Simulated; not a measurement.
# Ti2Ge2Dy2, PBE: a self-consistent calculation at fixed positions

Program: an electronic-structure code (development build), plane waves with its own PAW datasets. The cell matches entry 1526898 of the Crystallography Open Database, at 0.984 times its volume per atom.

## Input

Lengths are in Å, energies in eV and positions fractional. Keys for the starting density, mixing and convergence are left out.

```yaml
crystal:
  lattice:
    - [4.012264, 0.0, 0.0]
    - [0.0, 4.012264, 0.0]
    - [0.0, 0.0, 7.565018]
  atoms:
    - { symbol: Ti, position: [0.75, 0.25, 0.0] }
    - { symbol: Ti, position: [0.25, 0.75, 0.0] }
    - { symbol: Ge, position: [0.25, 0.25, 0.259] }
    - { symbol: Ge, position: [0.75, 0.75, 0.741] }
    - { symbol: Dy, position: [0.25, 0.25, 0.656] }
    - { symbol: Dy, position: [0.75, 0.75, 0.344] }
kpoints:
  mp_grid: { grid: [5, 5, 3], shift: [0.5, 0.5, 0.0] }
magnetization:
  spin_polarized: false
scf:
  occupations: { method: fermi_dirac }
  lower_state_search: "off"
hamiltonian:
  pseudopotentials: { kind: paw }
  xc: pbe
basis:
  ecutwfc: 420
```

## Result

- Free energy: -34796.5335 eV per cell, -5799.4222 eV per atom (its zero depends on the PAW datasets)
- Energy extrapolated to zero smearing: -34795.7354 eV per cell
- Valence electrons: 92
- k-points at the start of the run: 12
- Spin: not polarised

Electrons near each atom are the smooth valence density's integral over a sphere (radii in Å: Ti 1.40, Ge 1.40, Dy 1.40). The spheres may overlap, only waves up to 11 Å⁻¹ are summed, and the values aren't ionic charges.

| Atom | Electrons |
|---|---|
| Ti 1 | 10.87 |
| Ti 2 | 10.87 |
| Ge 3 | 13.16 |
| Ge 4 | 13.16 |
| Dy 5 | 17.94 |
| Dy 6 | 17.94 |

Long-wave Fourier components of the smooth valence density, as its integral over the cell times exp(-iG·r), in electrons:

| h k l | d, Å | Re | Im |
|---|---|---|---|
| 0 0 1 | 7.565 | 0.08 | 0.00 |
| 0 0 2 | 3.783 | -15.9 | 0.00 |
| 0 1 1 | 3.545 | 2.23 | 0.00 |
| 0 1 -1 | 3.545 | -2.23 | 0.00 |
| 1 0 1 | 3.545 | 2.23 | 0.00 |
| 1 0 -1 | 3.545 | -2.23 | 0.00 |
| 1 1 0 | 2.837 | -29.3 | 0.00 |
| 1 -1 0 | 2.837 | 29.3 | 0.00 |
| 0 1 2 | 2.752 | -19.8 | 0.00 |
| 0 1 -2 | 2.752 | 19.8 | 0.00 |
| 1 0 2 | 2.752 | -19.8 | 0.00 |
| 1 0 -2 | 2.752 | 19.8 | 0.00 |
| 1 1 1 | 2.656 | 26.9 | 0.00 |
| 1 1 -1 | 2.656 | 26.9 | 0.00 |

This state isn't known to be the ground state.
